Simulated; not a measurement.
# HgPb3As2B6Cl4, a composed functional: a self-consistent calculation at fixed positions

Program: an electronic-structure code (development build), plane waves with its own PAW datasets. The cell is a crystal's, with a point defect. It was generated, and needn't be a real material.

## Input

Lengths are in Å, energies in eV and positions fractional. Keys for the starting density, mixing and convergence are left out.

```yaml
crystal:
  lattice:
    - [6.465643, -0.136051, 0.182553]
    - [-0.117267, 5.332859, -0.069297]
    - [0.151759, -0.114174, 9.098353]
  atoms:
    - { symbol: Hg, position: [0.288609, 0.260679, 0.449924] }
    - { symbol: Pb, position: [0.708081, 0.771823, 0.558494] }
    - { symbol: Pb, position: [0.527159, 0.245642, 0.840439] }
    - { symbol: Pb, position: [0.4718, 0.758344, 0.163024] }
    - { symbol: As, position: [0.77597, 0.262139, 0.313435] }
    - { symbol: As, position: [0.225231, 0.741166, 0.690386] }
    - { symbol: B, position: [0.722639, 0.25192, 0.106833] }
    - { symbol: B, position: [0.256307, 0.742923, 0.882471] }
    - { symbol: B, position: [0.592459, 0.011563, 0.365763] }
    - { symbol: B, position: [0.399724, 0.495689, 0.643266] }
    - { symbol: B, position: [0.409377, 0.995817, 0.645543] }
    - { symbol: B, position: [0.590167, 0.487095, 0.344691] }
    - { symbol: Cl, position: [0.24341, 0.246807, 0.086284] }
    - { symbol: Cl, position: [0.751796, 0.741268, 0.907016] }
    - { symbol: Cl, position: [0.888041, 0.243776, 0.662144] }
    - { symbol: Cl, position: [0.108264, 0.752947, 0.3456] }
kpoints:
  mp_grid: { grid: [3, 4, 2], shift: [0.5, 0.0, 0.0] }
magnetization:
  spin_polarized: false
scf:
  occupations: { method: fermi_dirac }
  lower_state_search: "off"
hamiltonian:
  pseudopotentials: { kind: paw }
  xc: { exchange: { rpbe: 0.8, b88: 0.2 }, correlation: pbe }
total_charge: -2
basis:
  ecutwfc: 420
```

## Result

- Free energy: -64583.2937 eV per cell, -4036.4559 eV per atom (its zero depends on the PAW datasets)
- Energy extrapolated to zero smearing: -64583.1816 eV per cell
- Valence electrons: 140
- k-points at the start of the run: 14
- Spin: not polarised

Electrons near each atom are the smooth valence density's integral over a sphere (radii in Å: Hg 1.40, Pb 1.40, As 1.40, B 1.15, Cl 1.28). The spheres may overlap, only waves up to 11 Å⁻¹ are summed, and the values aren't ionic charges.

| Atom | Electrons |
|---|---|
| Hg 1 | 18.69 |
| Pb 2 | 12.19 |
| Pb 3 | 12.09 |
| Pb 4 | 12.06 |
| As 5 | 15.13 |
| As 6 | 15.24 |
| B 7 | 2.45 |
| B 8 | 2.68 |
| B 9 | 2.97 |
| B 10 | 3.01 |
| B 11 | 2.99 |
| B 12 | 3.06 |
| Cl 13 | 6.24 |
| Cl 14 | 6.24 |
| Cl 15 | 6.28 |
| Cl 16 | 6.26 |

Long-wave Fourier components of the smooth valence density, as its integral over the cell times exp(-iG·r), in electrons:

| h k l | d, Å | Re | Im |
|---|---|---|---|
| 0 0 1 | 9.088 | -25.7 | -0.67 |
| 1 0 0 | 6.457 | -25.8 | -5.95 |
| 1 0 1 | 5.377 | -0.34 | 5.83 |
| 0 1 0 | 5.328 | -0.44 | -6.17 |
| 1 0 -1 | 5.158 | -12.7 | 4.93 |
| 0 1 -1 | 4.645 | 14.0 | 4.63 |
| 0 1 1 | 4.549 | -13.6 | 6.35 |
| 0 0 2 | 4.544 | -7.20 | 3.53 |
| 1 -1 0 | 4.198 | -4.05 | 0.35 |
| 1 1 0 | 4.027 | 2.22 | 3.38 |
| 1 -1 1 | 3.882 | 2.01 | -2.67 |
| 1 0 2 | 3.796 | -8.47 | -5.10 |
| 1 -1 -1 | 3.744 | -15.2 | 0.15 |
| 1 1 1 | 3.695 | -5.89 | -2.34 |

This state isn't known to be the ground state.
